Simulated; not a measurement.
# ZrRb2Cl6, a composed functional: a self-consistent calculation at fixed positions

Program: an electronic-structure code (development build), plane waves with its own PAW datasets. The cell is strained, with displaced atoms. It was generated, and needn't be a real material.

## Input

Lengths are in Å, energies in eV and positions fractional. Keys for the starting density, mixing and convergence are left out.

```yaml
crystal:
  lattice:
    - [0.120031, 5.082658, 4.970875]
    - [5.153936, -0.170137, 5.261042]
    - [5.071535, 5.290425, -0.087736]
  atoms:
    - { symbol: Zr, position: [0.024564, 0.985708, 0.981399] }
    - { symbol: Rb, position: [0.278092, 0.255334, 0.253113] }
    - { symbol: Rb, position: [0.738873, 0.74441, 0.744113] }
    - { symbol: Cl, position: [0.760559, 0.253275, 0.232753] }
    - { symbol: Cl, position: [0.250687, 0.789984, 0.200174] }
    - { symbol: Cl, position: [0.242592, 0.761443, 0.741326] }
    - { symbol: Cl, position: [0.747067, 0.231936, 0.782817] }
    - { symbol: Cl, position: [0.233112, 0.234642, 0.762561] }
    - { symbol: Cl, position: [0.765091, 0.753406, 0.233643] }
kpoints:
  mp_grid: { grid: [3, 3, 3], shift: [0.0, 0.0, 0.0] }
magnetization:
  spin_polarized: false
scf:
  occupations: { method: fermi_dirac }
  lower_state_search: "off"
hamiltonian:
  pseudopotentials: { kind: paw }
  xc: { exchange: r2scan, correlation: pbe }
basis:
  ecutwfc: 500
```

## Result

- Free energy: -17272.0031 eV per cell, -1919.1115 eV per atom (its zero depends on the PAW datasets)
- Energy extrapolated to zero smearing: -17272.0031 eV per cell
- Valence electrons: 72
- k-points at the start of the run: 14
- Spin: not polarised

Electrons near each atom are the smooth valence density's integral over a sphere (radii in Å: Zr 1.40, Rb 1.40, Cl 1.28). The spheres may overlap, only waves up to 11 Å⁻¹ are summed, and the values aren't ionic charges.

| Atom | Electrons |
|---|---|
| Zr 1 | 10.00 |
| Rb 2 | 7.45 |
| Rb 3 | 7.45 |
| Cl 4 | 6.26 |
| Cl 5 | 6.33 |
| Cl 6 | 6.32 |
| Cl 7 | 6.28 |
| Cl 8 | 6.31 |
| Cl 9 | 6.27 |

Long-wave Fourier components of the smooth valence density, as the integral over the cell of the density times exp(-iG·r), in electrons:

| h k l | d, Å | Re | Im |
|---|---|---|---|
| 0 1 0 | 6.161 | 12.3 | 0.58 |
| 0 0 1 | 6.027 | 13.5 | 1.22 |
| 1 1 1 | 5.906 | 13.5 | 0.42 |
| 1 0 0 | 5.720 | 9.18 | -1.14 |
| 1 0 1 | 5.261 | 7.62 | 0.59 |
| 1 1 0 | 5.147 | 7.08 | -1.69 |
| 0 1 1 | 5.050 | 6.73 | 1.69 |
| 0 1 -1 | 3.820 | 9.66 | -0.68 |
| 1 2 1 | 3.679 | 8.08 | -0.75 |
| 1 1 2 | 3.660 | 8.55 | 0.10 |
| 1 -1 0 | 3.626 | 8.21 | -3.55 |
| 2 1 1 | 3.552 | 7.75 | -2.03 |
| 1 0 -1 | 3.534 | 7.73 | -2.02 |
| 1 -1 1 | 3.223 | 2.63 | -1.17 |

This state isn't known to be the ground state.
